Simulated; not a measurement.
# Mg2Sr2B2, PBE: a self-consistent calculation at fixed positions

Program: an electronic-structure code (development build), plane waves with its own PAW datasets. The cell is a known structure type with other elements put in, at an estimated volume. It was generated, and needn't be a real material.

## Input

Lengths are in Å, energies in eV and positions fractional. Keys for the starting density, mixing and convergence are left out.

```yaml
crystal:
  lattice:
    - [4.211003, 0.0, 0.0]
    - [0.0, 4.211003, 0.0]
    - [0.0, 0.0, 7.188849]
  atoms:
    - { symbol: Mg, position: [0.0, 0.0, 0.0] }
    - { symbol: Mg, position: [0.5, 0.5, 0.0] }
    - { symbol: Sr, position: [0.5, 0.0, 0.661] }
    - { symbol: Sr, position: [0.0, 0.5, 0.339] }
    - { symbol: B, position: [0.5, 0.0, 0.206] }
    - { symbol: B, position: [0.0, 0.5, 0.794] }
kpoints:
  mp_grid: { grid: [4, 4, 3], shift: [0.5, 0.5, 0.5] }
magnetization:
  spin_polarized: false
scf:
  occupations: { method: fermi_dirac, width: 0.0733 }
  lower_state_search: "off"
hamiltonian:
  pseudopotentials: { kind: paw }
  xc: pbe
basis:
  ecutwfc: 420
```

## Result

- Free energy: -11245.6191 eV per cell, -1874.2698 eV per atom (its zero depends on the PAW datasets)
- Energy extrapolated to zero smearing: -11245.5614 eV per cell
- Valence electrons: 46
- k-points at the start of the run: 6
- Spin: not polarised

Electrons near each atom are the smooth valence density's integral over a sphere (radii in Å: Mg 1.40, Sr 1.40, B 1.15). The spheres may overlap, only waves up to 11 Å⁻¹ are summed, and the values aren't ionic charges.

| Atom | Electrons |
|---|---|
| Mg 1 | 9.12 |
| Mg 2 | 9.12 |
| Sr 3 | 8.08 |
| Sr 4 | 8.08 |
| B 5 | 2.36 |
| B 6 | 2.36 |

Long-wave Fourier components of the smooth valence density, as its integral over the cell times exp(-iG·r), in electrons:

| h k l | d, Å | Re | Im |
|---|---|---|---|
| 0 0 1 | 7.189 | 11.0 | 0.00 |
| 0 1 1 | 3.634 | 0.00 | 5.98 |
| 0 1 -1 | 3.634 | 0.00 | -5.98 |
| 1 0 1 | 3.634 | 0.00 | -5.98 |
| 1 0 -1 | 3.634 | 0.00 | 5.98 |
| 0 0 2 | 3.594 | 7.13 | 0.00 |
| 1 1 0 | 2.978 | 2.27 | 0.00 |
| 1 -1 0 | 2.978 | 2.27 | 0.00 |
| 1 1 1 | 2.751 | 17.5 | 0.00 |
| 1 1 -1 | 2.751 | 17.5 | 0.00 |
| 1 -1 1 | 2.751 | 17.5 | 0.00 |
| 1 -1 -1 | 2.751 | 17.5 | 0.00 |
| 0 1 2 | 2.734 | 0.00 | -8.54 |
| 0 1 -2 | 2.734 | 0.00 | 8.54 |

This state isn't known to be the ground state.
